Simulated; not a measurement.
# Br4S4, PBE0: a self-consistent calculation at fixed positions

Program: an electronic-structure code (development build), plane waves with its own PAW datasets. The cell is a known structure type with other elements put in, then strained and with its atoms displaced. It was generated, and needn't be a real material.

## Input

Lengths are in Å, energies in eV and positions fractional. Keys for the starting density, mixing and convergence are left out.

```yaml
crystal:
  lattice:
    - [-13.869487, 0.111168, 0.076788]
    - [0.012156, -3.336712, 2.663382]
    - [-0.041132, 3.282979, 2.595124]
  atoms:
    - { symbol: Br, position: [0.836023, 0.941598, 0.083568] }
    - { symbol: Br, position: [0.151868, 0.036665, 0.921976] }
    - { symbol: Br, position: [0.662907, 0.43938, 0.541231] }
    - { symbol: Br, position: [0.339763, 0.556537, 0.419909] }
    - { symbol: S, position: [0.944227, 0.15565, 0.407989] }
    - { symbol: S, position: [0.058386, 0.440668, 0.17358] }
    - { symbol: S, position: [0.553735, 0.683639, 0.920269] }
    - { symbol: S, position: [0.445693, 0.907612, 0.677764] }
kpoints:
  mp_grid: { grid: [1, 3, 3], shift: [0, 0, 0] }
magnetization:
  spin_polarized: false
scf:
  occupations: { method: fermi_dirac }
hamiltonian:
  pseudopotentials: { kind: paw }
  xc: pbe0
basis:
  ecutwfc: 420
```

## Result

The hybrid ran on the mesh above. Its free energy and density were then corrected to a 2×4×5 mesh, by adding the change that a PBE run showed between the two meshes.

- Free energy: -14749.2338 eV per cell, -1843.6542 eV per atom (its zero depends on the PAW datasets)
- Valence electrons: 52
- k-points at the start of the run: 5
- Spin: not polarised

Electrons near each atom are the smooth valence density's integral over a sphere (radii in Å: Br 1.40, S 1.32). The spheres may overlap, only waves up to 11 Å⁻¹ are summed, and the values aren't ionic charges.

| Atom | Electrons |
|---|---|
| Br 1 | 6.17 |
| Br 2 | 6.07 |
| Br 3 | 6.05 |
| Br 4 | 6.08 |
| S 5 | 5.27 |
| S 6 | 5.14 |
| S 7 | 5.21 |
| S 8 | 5.25 |

Long-wave Fourier components of the smooth valence density, as its integral over the cell times exp(-iG·r), in electrons:

| h k l | d, Å | Re | Im |
|---|---|---|---|
| 1 0 0 | 13.867 | 0.18 | 0.23 |
| 2 0 0 | 6.934 | 5.61 | -0.38 |
| 3 0 0 | 4.622 | -0.23 | -1.41 |
| 0 1 0 | 4.159 | 0.41 | 1.41 |
| 0 0 1 | 4.076 | -0.24 | -1.26 |
| 1 -1 0 | 3.985 | 4.98 | 9.06 |
| 1 1 0 | 3.982 | 6.24 | -8.30 |
| 1 0 1 | 3.930 | 5.82 | -9.08 |
| 1 0 -1 | 3.891 | 4.20 | 8.29 |
| 2 -1 0 | 3.568 | 3.07 | 4.49 |
| 2 1 0 | 3.564 | -2.20 | 5.49 |
| 2 0 1 | 3.543 | 4.58 | -4.53 |
| 2 0 -1 | 3.485 | -3.23 | -5.57 |
| 4 0 0 | 3.467 | -6.91 | -0.62 |

This state isn't known to be the ground state.
